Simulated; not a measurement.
# La4O5, PBE: a self-consistent calculation at fixed positions

Program: an electronic-structure code (development build), plane waves with its own PAW datasets. The system is an isolated atom, molecule or cluster in a periodic box.

## Input

Lengths are in Å, energies in eV and positions fractional. Keys for the starting density, mixing and convergence are left out.

```yaml
crystal:
  lattice:
    - [12.738884, 0.0, 0.0]
    - [0.0, 12.738884, 0.0]
    - [0.0, 0.0, 12.738884]
  atoms:
    - { symbol: La, position: [0.5, 0.34643179, 0.40677454] }
    - { symbol: O, position: [0.34643179, 0.34643179, 0.5] }
    - { symbol: La, position: [0.5, 0.65356821, 0.40677454] }
    - { symbol: La, position: [0.34643179, 0.5, 0.59322546] }
    - { symbol: O, position: [0.5, 0.5, 0.5] }
    - { symbol: O, position: [0.34643179, 0.65356821, 0.5] }
    - { symbol: O, position: [0.65356821, 0.34643179, 0.5] }
    - { symbol: La, position: [0.65356821, 0.5, 0.59322546] }
    - { symbol: O, position: [0.65356821, 0.65356821, 0.5] }
kpoints:
  mp_grid: { grid: [1, 1, 1], shift: [0.0, 0.0, 0.0] }
magnetization:
  spin_polarized: false
scf:
  occupations: { method: gaussian, width: 0.1198 }
  lower_state_search: "off"
hamiltonian:
  pseudopotentials: { kind: paw }
  xc: pbe
basis:
  ecutwfc: 420
```

## Result

- Free energy: -27844.9226 eV per cell, -3093.8803 eV per atom (its zero depends on the PAW datasets)
- Energy extrapolated to zero smearing: -27844.9221 eV per cell
- Valence electrons: 74
- k-points at the start of the run: 1
- Spin: not polarised

Electrons near each atom are the smooth valence density's integral over a sphere (radii in Å: La 1.40, O 0.95). The spheres may overlap, only waves up to 11 Å⁻¹ are summed, and the values aren't ionic charges.

| Atom | Electrons |
|---|---|
| La 1 | 8.33 |
| O 2 | 5.57 |
| La 3 | 8.33 |
| La 4 | 8.33 |
| O 5 | 5.76 |
| O 6 | 5.57 |
| O 7 | 5.57 |
| La 8 | 8.33 |
| O 9 | 5.57 |

Long-wave Fourier components of the smooth valence density, as its integral over the cell times exp(-iG·r), in electrons:

| h k l | d, Å | Re | Im |
|---|---|---|---|
| 0 0 1 | 12.739 | -64.3 | 0.00 |
| 0 1 0 | 12.739 | -51.6 | 0.00 |
| 1 0 0 | 12.739 | -51.6 | 0.00 |
| 0 1 1 | 9.008 | 44.4 | -4.07 |
| 0 1 -1 | 9.008 | 44.4 | 4.07 |
| 1 0 1 | 9.008 | 44.4 | 4.07 |
| 1 0 -1 | 9.008 | 44.4 | -4.07 |
| 1 1 0 | 9.008 | 35.6 | 0.00 |
| 1 -1 0 | 9.008 | 35.6 | 0.00 |
| 1 1 1 | 7.355 | -30.5 | 0.00 |
| 1 1 -1 | 7.355 | -30.5 | 0.00 |
| 1 -1 1 | 7.355 | -30.5 | 0.00 |
| 1 -1 -1 | 7.355 | -30.5 | 0.00 |
| 0 0 2 | 6.369 | 42.9 | 0.00 |

This state isn't known to be the ground state.
